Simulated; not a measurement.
# TlMgF4, PBE: a self-consistent calculation at fixed positions

Program: an electronic-structure code (development build), plane waves with its own PAW datasets. The cell is a known structure type with other elements put in, then strained and with its atoms displaced. It was generated, and needn't be a real material.

## Input

Lengths are in Å, energies in eV and positions fractional. Keys for the starting density, mixing and convergence are left out.

```yaml
crystal:
  lattice:
    - [3.730188, -0.003629, 0.077156]
    - [-0.003629, 3.59403, 0.108626]
    - [0.135762, 0.191137, 6.43671]
  atoms:
    - { symbol: Tl, position: [0.482536, 0.493731, 0.492381] }
    - { symbol: Mg, position: [0.035523, 0.009264, 0.008572] }
    - { symbol: F, position: [0.503041, 0.99707, 0.018525] }
    - { symbol: F, position: [0.013576, 0.479554, 0.990263] }
    - { symbol: F, position: [0.965197, 0.043412, 0.271518] }
    - { symbol: F, position: [0.968166, 0.020246, 0.714888] }
kpoints:
  mp_grid: { grid: [5, 5, 3], shift: [0.0, 0.0, 0.5] }
magnetization:
  spin_polarized: false
scf:
  occupations: { method: fermi_dirac }
  lower_state_search: "off"
hamiltonian:
  pseudopotentials: { kind: paw }
  xc: pbe
basis:
  ecutwfc: 420
```

## Result

- Free energy: -16602.6905 eV per cell, -2767.1151 eV per atom (its zero depends on the PAW datasets)
- Energy extrapolated to zero smearing: -16602.6152 eV per cell
- Valence electrons: 51
- k-points at the start of the run: 38
- Spin: not polarised

Electrons near each atom are the smooth valence density's integral over a sphere (radii in Å: Tl 1.40, Mg 1.40, F 0.96). The spheres may overlap, only waves up to 11 Å⁻¹ are summed, and the values aren't ionic charges.

| Atom | Electrons |
|---|---|
| Tl 1 | 10.99 |
| Mg 2 | 12.10 |
| F 3 | 6.72 |
| F 4 | 6.76 |
| F 5 | 6.69 |
| F 6 | 6.62 |

Long-wave Fourier components of the smooth valence density, as its integral over the cell times exp(-iG·r), in electrons:

| h k l | d, Å | Re | Im |
|---|---|---|---|
| 0 0 1 | 6.424 | 9.09 | -1.47 |
| 1 0 0 | 3.728 | 11.1 | -0.52 |
| 0 1 0 | 3.589 | 11.2 | -3.78 |
| 1 0 1 | 3.284 | 12.7 | -0.69 |
| 0 1 1 | 3.216 | 11.9 | -1.41 |
| 0 0 2 | 3.212 | 15.2 | -1.61 |
| 1 0 -1 | 3.167 | 12.3 | -2.50 |
| 0 1 -1 | 3.056 | 13.0 | 0.57 |
| 1 -1 0 | 2.591 | 11.6 | 4.56 |
| 1 1 0 | 2.581 | 12.1 | -1.14 |
| 1 0 2 | 2.485 | -7.84 | -4.54 |
| 0 1 2 | 2.468 | -7.72 | -3.06 |
| 1 1 1 | 2.457 | -11.1 | -3.32 |
| 1 -1 -1 | 2.414 | -10.6 | -0.77 |

This state isn't known to be the ground state.
